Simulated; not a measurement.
# Dy2H6O6, PBE: a self-consistent calculation at fixed positions

Program: an electronic-structure code (development build), plane waves with its own PAW datasets. The cell is a slab in vacuum. It was generated, and needn't be a real material.

## Input

Lengths are in Å, energies in eV and positions fractional. Keys for the starting density, mixing and convergence are left out.

```yaml
crystal:
  lattice:
    - [6.273464, 0.0, 0.0]
    - [-3.163303, 5.367333, 0.0]
    - [0.0, 0.0, 13.919841]
  atoms:
    - { symbol: Dy, position: [0.333203, 0.672276, 0.061331] }
    - { symbol: Dy, position: [0.662386, 0.335478, 0.192329] }
    - { symbol: H, position: [0.282751, 0.144972, 0.066639] }
    - { symbol: H, position: [0.123384, 0.282612, 0.191275] }
    - { symbol: H, position: [0.843956, 0.145361, 0.062917] }
    - { symbol: H, position: [0.703721, 0.847681, 0.192687] }
    - { symbol: H, position: [0.862414, 0.7076, 0.066766] }
    - { symbol: H, position: [0.142465, 0.860199, 0.190289] }
    - { symbol: O, position: [0.384185, 0.305301, 0.062761] }
    - { symbol: O, position: [0.082822, 0.393859, 0.193928] }
    - { symbol: O, position: [0.695677, 0.090187, 0.064576] }
    - { symbol: O, position: [0.604486, 0.69134, 0.192959] }
    - { symbol: O, position: [0.903481, 0.597588, 0.060172] }
    - { symbol: O, position: [0.312175, 0.922555, 0.190236] }
kpoints:
  mp_grid: { grid: [4, 4, 1], shift: [0.5, 0.5, 0.0] }
magnetization:
  spin_polarized: false
scf:
  occupations: { method: fermi_dirac }
  lower_state_search: "off"
hamiltonian:
  pseudopotentials: { kind: paw }
  xc: pbe
basis:
  ecutwfc: 420
```

## Result

- Free energy: -24706.0535 eV per cell, -1764.7181 eV per atom (its zero depends on the PAW datasets)
- Energy extrapolated to zero smearing: -24705.2579 eV per cell
- Valence electrons: 82
- k-points at the start of the run: 8
- Spin: not polarised

Electrons near each atom are the smooth valence density's integral over a sphere (radii in Å: Dy 1.40, H 0.66, O 0.95). The spheres may overlap, only waves up to 11 Å⁻¹ are summed, and the values aren't ionic charges.

| Atom | Electrons |
|---|---|
| Dy 1 | 17.68 |
| Dy 2 | 17.72 |
| H 3 | 1.35 |
| H 4 | 1.42 |
| H 5 | 1.57 |
| H 6 | 1.43 |
| H 7 | 1.43 |
| H 8 | 1.16 |
| O 9 | 5.88 |
| O 10 | 5.90 |
| O 11 | 5.95 |
| O 12 | 5.91 |
| O 13 | 5.90 |
| O 14 | 5.83 |

Long-wave Fourier components of the smooth valence density, as its integral over the cell times exp(-iG·r), in electrons:

| h k l | d, Å | Re | Im |
|---|---|---|---|
| 0 0 1 | 13.920 | 51.4 | -52.9 |
| 0 0 2 | 6.960 | -1.44 | -51.8 |
| 1 -1 0 | 5.428 | -18.3 | -0.57 |
| 1 0 0 | 5.405 | -18.7 | 0.06 |
| 0 1 0 | 5.367 | -18.2 | -0.31 |
| 1 -1 1 | 5.057 | -17.0 | 16.0 |
| 1 -1 -1 | 5.057 | -6.67 | -7.01 |
| 1 0 1 | 5.038 | -6.74 | 7.36 |
| 1 0 -1 | 5.038 | -16.5 | -17.2 |
| 0 1 1 | 5.008 | -16.4 | 16.5 |
| 0 1 -1 | 5.008 | -6.09 | -6.90 |
| 0 0 3 | 4.640 | -17.1 | -15.8 |
| 1 -1 2 | 4.280 | -0.59 | 23.7 |
| 1 -1 -2 | 4.280 | -0.27 | 0.31 |

This state isn't known to be the ground state.
